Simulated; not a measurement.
# Ge4Pt4Se4, PBE: a self-consistent calculation at fixed positions

Program: an electronic-structure code (development build), plane waves with its own PAW datasets. The cell matches entry 2106920 of the Crystallography Open Database, at 1.037 times its volume per atom.

## Input

Lengths are in Å, energies in eV and positions fractional. Keys for the starting density, mixing and convergence are left out.

```yaml
crystal:
  lattice:
    - [6.088696, 0.0, 0.0]
    - [0.0, 6.146395, 0.0]
    - [0.0, 0.0, 6.065414]
  atoms:
    - { symbol: Ge, position: [0.3833, 0.1364, 0.6168] }
    - { symbol: Ge, position: [0.6167, 0.8636, 0.1168] }
    - { symbol: Ge, position: [0.1167, 0.1364, 0.1168] }
    - { symbol: Ge, position: [0.8833, 0.8636, 0.6168] }
    - { symbol: Pt, position: [0.0086, 0.742, 0.0] }
    - { symbol: Pt, position: [0.9914, 0.258, 0.5] }
    - { symbol: Pt, position: [0.4914, 0.742, 0.5] }
    - { symbol: Pt, position: [0.5086, 0.258, 0.0] }
    - { symbol: Se, position: [0.6198, 0.3759, 0.382] }
    - { symbol: Se, position: [0.3802, 0.6241, 0.882] }
    - { symbol: Se, position: [0.8802, 0.3759, 0.882] }
    - { symbol: Se, position: [0.1198, 0.6241, 0.382] }
kpoints:
  mp_grid: { grid: [3, 3, 3], shift: [0.0, 0.5, 0.0] }
magnetization:
  spin_polarized: false
scf:
  occupations: { method: fermi_dirac }
  lower_state_search: "off"
hamiltonian:
  pseudopotentials: { kind: paw }
  xc: pbe
basis:
  ecutwfc: 420
```

## Result

- Free energy: -89154.0894 eV per cell, -7429.5074 eV per atom (its zero depends on the PAW datasets)
- Energy extrapolated to zero smearing: -89154.0787 eV per cell
- Valence electrons: 192
- k-points at the start of the run: 8
- Spin: not polarised

Electrons near each atom are the smooth valence density's integral over a sphere (radii in Å: Ge 1.40, Pt 1.40, Se 1.40). The spheres may overlap, only waves up to 11 Å⁻¹ are summed, and the values aren't ionic charges.

| Atom | Electrons |
|---|---|
| Ge 1 | 12.89 |
| Ge 2 | 12.89 |
| Ge 3 | 12.89 |
| Ge 4 | 12.89 |
| Pt 5 | 17.18 |
| Pt 6 | 17.18 |
| Pt 7 | 17.18 |
| Pt 8 | 17.18 |
| Se 9 | 15.24 |
| Se 10 | 15.24 |
| Se 11 | 15.24 |
| Se 12 | 15.24 |

Long-wave Fourier components of the smooth valence density, as its integral over the cell times exp(-iG·r), in electrons:

| h k l | d, Å | Re | Im |
|---|---|---|---|
| 0 1 0 | 6.146 | -11.1 | 0.00 |
| 1 1 0 | 4.326 | 4.89 | 0.00 |
| 1 -1 0 | 4.326 | -4.89 | 0.00 |
| 1 1 1 | 3.522 | 0.71 | 13.8 |
| 1 1 -1 | 3.522 | -0.71 | 13.8 |
| 1 -1 1 | 3.522 | -0.71 | -13.8 |
| 1 -1 -1 | 3.522 | 0.71 | -13.8 |
| 0 2 0 | 3.073 | -49.2 | 0.00 |
| 2 0 0 | 3.044 | 50.6 | 0.00 |
| 0 0 2 | 3.033 | 51.7 | 5.05 |
| 1 2 0 | 2.744 | -52.2 | 0.00 |
| 1 -2 0 | 2.744 | 52.2 | 0.00 |
| 2 1 0 | 2.728 | -1.24 | 0.00 |
| 2 -1 0 | 2.728 | -1.24 | 0.00 |

This state isn't known to be the ground state.
